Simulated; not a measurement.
# Se2Mn, BLYP +U with spin-orbit coupling: a self-consistent calculation at fixed positions

Program: an electronic-structure code (development build), plane waves with its own PAW datasets. The cell is a known structure type with other elements put in, then strained and with its atoms displaced. It was generated, and needn't be a real material.

## Input

Lengths are in Å, energies in eV and positions fractional. Keys for the starting density, mixing and convergence are left out.

```yaml
crystal:
  lattice:
    - [3.429097, 0.011519, -0.007201]
    - [-1.704573, 2.987288, 0.016395]
    - [-0.013167, 0.02701, 6.321716]
  atoms:
    - { symbol: Se, position: [0.340671, 0.62743, 0.230181] }
    - { symbol: Se, position: [0.651859, 0.361422, 0.745463] }
    - { symbol: Mn, position: [0.956829, 0.97692, 0.986079], spin: 4.5, spin_axis: [0.90879, -0.01729, -0.41689] }
kpoints:
  mp_grid: { grid: [6, 6, 3], shift: [0.0, 0.0, 0.0] }
magnetization:
  noncollinear: true
  spin_orbit: true
scf:
  occupations: { method: fermi_dirac }
hamiltonian:
  pseudopotentials: { kind: paw_fr }
  xc: blyp
  hubbard:
    projectors: all-electron-ortho-atomic
    sites: [{ species: Mn, l: d, u_eff: 6.76 }]
basis:
  ecutwfc: 420
```

## Result

- Free energy: -14865.0379 eV per cell, -4955.0126 eV per atom (its zero depends on the PAW datasets)
- Energy extrapolated to zero smearing: -14865.0130 eV per cell
- Valence electrons: 47
- k-points at the start of the run: 108
- Spin: spinor wavefunctions
- Total spin moment of the cell: about (3.1, -1.1, -0.1) μB

Electrons near each atom are the smooth valence density's integral over a sphere (radii in Å: Se 1.40, Mn 1.40). The spheres may overlap, only waves up to 11 Å⁻¹ are summed, and the values aren't ionic charges. The spin moments are the program's own, under a smooth weight round each atom that overlaps its neighbours', so an atom can show some of a neighbour's spin and they needn't add up to the total.

| Atom | Electrons | Spin moment (x, y, z), μB |
|---|---|---|
| Se 1 | 15.04 | -0.26, 0.10, 0.00 |
| Se 2 | 15.05 | -0.26, 0.09, 0.00 |
| Mn 3 | 14.44 | 3.59, -1.31, -0.07 |

Eigenvalues of the Hubbard occupation matrices (spin and orbital together):

- Mn 3 3d: 0.04 0.04 0.04 0.18 0.24 0.90 0.94 0.99 0.99 0.99

Long-wave Fourier components of the smooth valence density, as its integral over the cell times exp(-iG·r), in electrons:

| h k l | d, Å | Re | Im |
|---|---|---|---|
| 0 0 1 | 6.322 | 14.8 | 1.28 |
| 0 0 2 | 3.161 | -11.6 | -1.56 |
| 0 1 0 | 2.993 | -4.39 | 0.98 |
| 1 0 0 | 2.984 | -2.23 | 2.48 |
| 1 -1 0 | 2.967 | 4.99 | 1.35 |
| 0 1 1 | 2.714 | 23.7 | 3.84 |
| 1 0 1 | 2.699 | -8.24 | 1.67 |
| 1 0 -1 | 2.698 | 25.7 | 0.92 |
| 0 1 -1 | 2.696 | -6.05 | 1.22 |
| 1 -1 -1 | 2.694 | -10.2 | 2.13 |
| 1 -1 1 | 2.678 | 28.6 | 3.30 |
| 0 1 2 | 2.183 | 20.1 | 4.91 |
| 1 -1 -2 | 2.172 | 10.5 | -0.78 |
| 1 0 2 | 2.171 | 15.2 | 4.92 |

This state isn't known to be the ground state.
